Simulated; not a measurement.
# Co2S2Tl, B3LYP5: a self-consistent calculation at fixed positions

Program: an electronic-structure code (development build), plane waves with its own PAW datasets. The cell is a known structure type with other elements put in, at an estimated volume. It was generated, and needn't be a real material.

## Input

Lengths are in Å, energies in eV and positions fractional. Keys for the starting density, mixing and convergence are left out.

```yaml
crystal:
  lattice:
    - [0.0, 3.783308, 0.0]
    - [3.783308, 0.0, 0.0]
    - [1.891654, 1.891654, -6.370364]
  atoms:
    - { symbol: Co, position: [0.75, 0.25, 0.5], spin: 3.0 }
    - { symbol: Co, position: [0.25, 0.75, 0.5], spin: 3.0 }
    - { symbol: S, position: [0.36, 0.36, 0.28] }
    - { symbol: S, position: [0.64, 0.64, 0.72] }
    - { symbol: Tl, position: [0.0, 0.0, 0.0] }
kpoints:
  mp_grid: { grid: [5, 5, 3], shift: [0, 0, 0] }
magnetization:
  spin_polarized: true
scf:
  occupations: { method: fermi_dirac }
hamiltonian:
  pseudopotentials: { kind: paw }
  xc: b3lyp5
basis:
  ecutwfc: 420
```

## Result

- Free energy: -23520.0068 eV per cell, -4704.0014 eV per atom (its zero depends on the PAW datasets)
- Energy extrapolated to zero smearing: -23520.0039 eV per cell
- Valence electrons: 59
- k-points at the start of the run: 24
- Spin: collinear
- Total spin moment of the cell: about 5.0 μB

Electrons near each atom are the smooth valence density's integral over a sphere (radii in Å: Co 1.39, S 1.32, Tl 1.40). The spheres may overlap, only waves up to 11 Å⁻¹ are summed, and the values aren't ionic charges. The spin moments are the program's own, from other spheres that don't overlap.

| Atom | Electrons | Spin moment, μB |
|---|---|---|
| Co 1 | 16.66 | 2.25 |
| Co 2 | 16.66 | 2.25 |
| S 3 | 5.53 | 0.16 |
| S 4 | 5.53 | 0.16 |
| Tl 5 | 11.23 | 0.02 |

Long-wave Fourier components of the smooth valence density, as its integral over the cell times exp(-iG·r), in electrons:

| h k l | d, Å | Re | Im |
|---|---|---|---|
| 0 0 1 | 6.370 | -22.3 | 0.00 |
| 0 1 0 | 3.627 | 3.76 | 0.00 |
| 0 1 1 | 3.627 | 3.76 | 0.00 |
| 1 0 0 | 3.627 | 3.76 | 0.00 |
| 1 0 1 | 3.627 | 3.76 | 0.00 |
| 0 0 2 | 3.185 | 27.8 | 0.00 |
| 0 1 2 | 2.825 | 10.7 | 0.00 |
| 0 1 -1 | 2.825 | 10.7 | 0.00 |
| 1 0 2 | 2.825 | 10.7 | 0.00 |
| 1 0 -1 | 2.825 | 10.7 | 0.00 |
| 1 1 1 | 2.675 | -13.2 | 0.00 |
| 1 -1 0 | 2.675 | -13.2 | 0.00 |
| 1 1 0 | 2.466 | 27.3 | 0.00 |
| 1 1 2 | 2.466 | 27.3 | 0.00 |

This state isn't known to be the ground state. A hybrid can settle in a wrong state on a partly filled d or f shell, so these values are doubtful.
